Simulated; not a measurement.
# Ca2H2Br2, PBE: a self-consistent calculation at fixed positions

Program: an electronic-structure code (development build), plane waves with its own PAW datasets. The cell is a known structure type with other elements put in, at an estimated volume. It was generated, and needn't be a real material.

## Input

Lengths are in Å, energies in eV and positions fractional. Keys for the starting density, mixing and convergence are left out.

```yaml
crystal:
  lattice:
    - [4.17213, 0.0, 0.0]
    - [0.0, 4.17213, 0.0]
    - [0.0, 0.0, 7.149701]
  atoms:
    - { symbol: Ca, position: [0.0, 0.5, 0.155] }
    - { symbol: Ca, position: [0.5, 0.0, 0.845] }
    - { symbol: H, position: [0.0, 0.0, 0.0] }
    - { symbol: H, position: [0.5, 0.5, 0.0] }
    - { symbol: Br, position: [0.0, 0.5, 0.68] }
    - { symbol: Br, position: [0.5, 0.0, 0.32] }
kpoints:
  mp_grid: { grid: [4, 4, 3], shift: [0.0, 0.0, 0.5] }
magnetization:
  spin_polarized: false
scf:
  occupations: { method: gaussian, width: 0.0224 }
  lower_state_search: "off"
hamiltonian:
  pseudopotentials: { kind: paw }
  xc: pbe
basis:
  ecutwfc: 420
```

## Result

- Free energy: -9239.5593 eV per cell, -1539.9265 eV per atom (its zero depends on the PAW datasets)
- Energy extrapolated to zero smearing: -9239.5593 eV per cell
- Valence electrons: 36
- k-points at the start of the run: 12
- Spin: not polarised

Electrons near each atom are the smooth valence density's integral over a sphere (radii in Å: Ca 1.40, H 0.66, Br 1.40). The spheres may overlap, only waves up to 11 Å⁻¹ are summed, and the values aren't ionic charges.

| Atom | Electrons |
|---|---|
| Ca 1 | 8.35 |
| Ca 2 | 8.35 |
| H 3 | 0.66 |
| H 4 | 0.66 |
| Br 5 | 6.09 |
| Br 6 | 6.09 |

Long-wave Fourier components of the smooth valence density, as its integral over the cell times exp(-iG·r), in electrons:

| h k l | d, Å | Re | Im |
|---|---|---|---|
| 0 0 1 | 7.150 | 6.61 | 0.00 |
| 0 1 1 | 3.603 | 0.00 | 3.54 |
| 0 1 -1 | 3.603 | 0.00 | -3.54 |
| 1 0 1 | 3.603 | 0.00 | -3.54 |
| 1 0 -1 | 3.603 | 0.00 | 3.54 |
| 0 0 2 | 3.575 | -7.63 | 0.00 |
| 1 1 0 | 2.950 | -14.9 | 0.00 |
| 1 -1 0 | 2.950 | -14.9 | 0.00 |
| 1 1 1 | 2.727 | -2.34 | 0.00 |
| 1 1 -1 | 2.727 | -2.34 | 0.00 |
| 1 -1 1 | 2.727 | -2.34 | 0.00 |
| 1 -1 -1 | 2.727 | -2.34 | 0.00 |
| 0 1 2 | 2.715 | 0.00 | 13.2 |
| 0 1 -2 | 2.715 | 0.00 | -13.2 |

This state isn't known to be the ground state.
